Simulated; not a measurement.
# Au4S2, PBE: a self-consistent calculation at fixed positions

Program: an electronic-structure code (development build), plane waves with its own PAW datasets. The cell is a crystal's, with a point defect. It was generated, and needn't be a real material.

## Input

Lengths are in Å, energies in eV and positions fractional. Keys for the starting density, mixing and convergence are left out.

```yaml
crystal:
  lattice:
    - [4.975856, -0.04583, 0.046013]
    - [-0.04583, 4.999773, 0.060788]
    - [0.046013, 0.060788, 4.965102]
  atoms:
    - { symbol: Au, position: [0.059771, 0.98933, 0.006047] }
    - { symbol: S, position: [0.50815, 0.454162, 0.505915] }
    - { symbol: Au, position: [0.27477, 0.232204, 0.254462] }
    - { symbol: S, position: [0.219079, 0.708019, 0.778171] }
    - { symbol: Au, position: [0.727966, 0.77169, 0.302595] }
    - { symbol: Au, position: [0.758628, 0.22385, 0.733549] }
kpoints:
  mp_grid: { grid: [4, 4, 4], shift: [0.0, 0.5, 0.0] }
magnetization:
  spin_polarized: false
scf:
  occupations: { method: fermi_dirac }
  lower_state_search: "off"
hamiltonian:
  pseudopotentials: { kind: paw }
  xc: pbe
basis:
  ecutwfc: 420
```

## Result

- Free energy: -54392.4783 eV per cell, -9065.4131 eV per atom (its zero depends on the PAW datasets)
- Energy extrapolated to zero smearing: -54392.4716 eV per cell
- Valence electrons: 88
- k-points at the start of the run: 32
- Spin: not polarised

Electrons near each atom are the smooth valence density's integral over a sphere (radii in Å: Au 1.40, S 1.32). The spheres may overlap, only waves up to 11 Å⁻¹ are summed, and the values aren't ionic charges.

| Atom | Electrons |
|---|---|
| Au 1 | 19.18 |
| S 2 | 6.50 |
| Au 3 | 18.81 |
| S 4 | 5.76 |
| Au 5 | 18.10 |
| Au 6 | 18.26 |

Long-wave Fourier components of the smooth valence density, as the integral over the cell of the density times exp(-iG·r), in electrons:

| h k l | d, Å | Re | Im |
|---|---|---|---|
| 0 1 0 | 4.998 | 16.7 | -11.5 |
| 1 0 0 | 4.975 | 7.29 | 5.91 |
| 0 0 1 | 4.963 | 4.89 | -11.0 |
| 0 1 1 | 3.566 | 24.5 | -2.65 |
| 1 -1 0 | 3.559 | 24.3 | -3.57 |
| 1 0 1 | 3.547 | 5.24 | -6.29 |
| 1 1 0 | 3.493 | 5.11 | 0.16 |
| 1 0 -1 | 3.481 | 26.6 | -15.2 |
| 0 1 -1 | 3.479 | 5.76 | 2.22 |
| 1 1 1 | 2.898 | 9.67 | 31.2 |
| 1 -1 -1 | 2.898 | 7.57 | 30.0 |
| 1 -1 1 | 2.887 | 1.94 | -39.9 |
| 1 1 -1 | 2.817 | 13.3 | -37.9 |
| 0 2 0 | 2.499 | -18.5 | -1.28 |

This state isn't known to be the ground state.
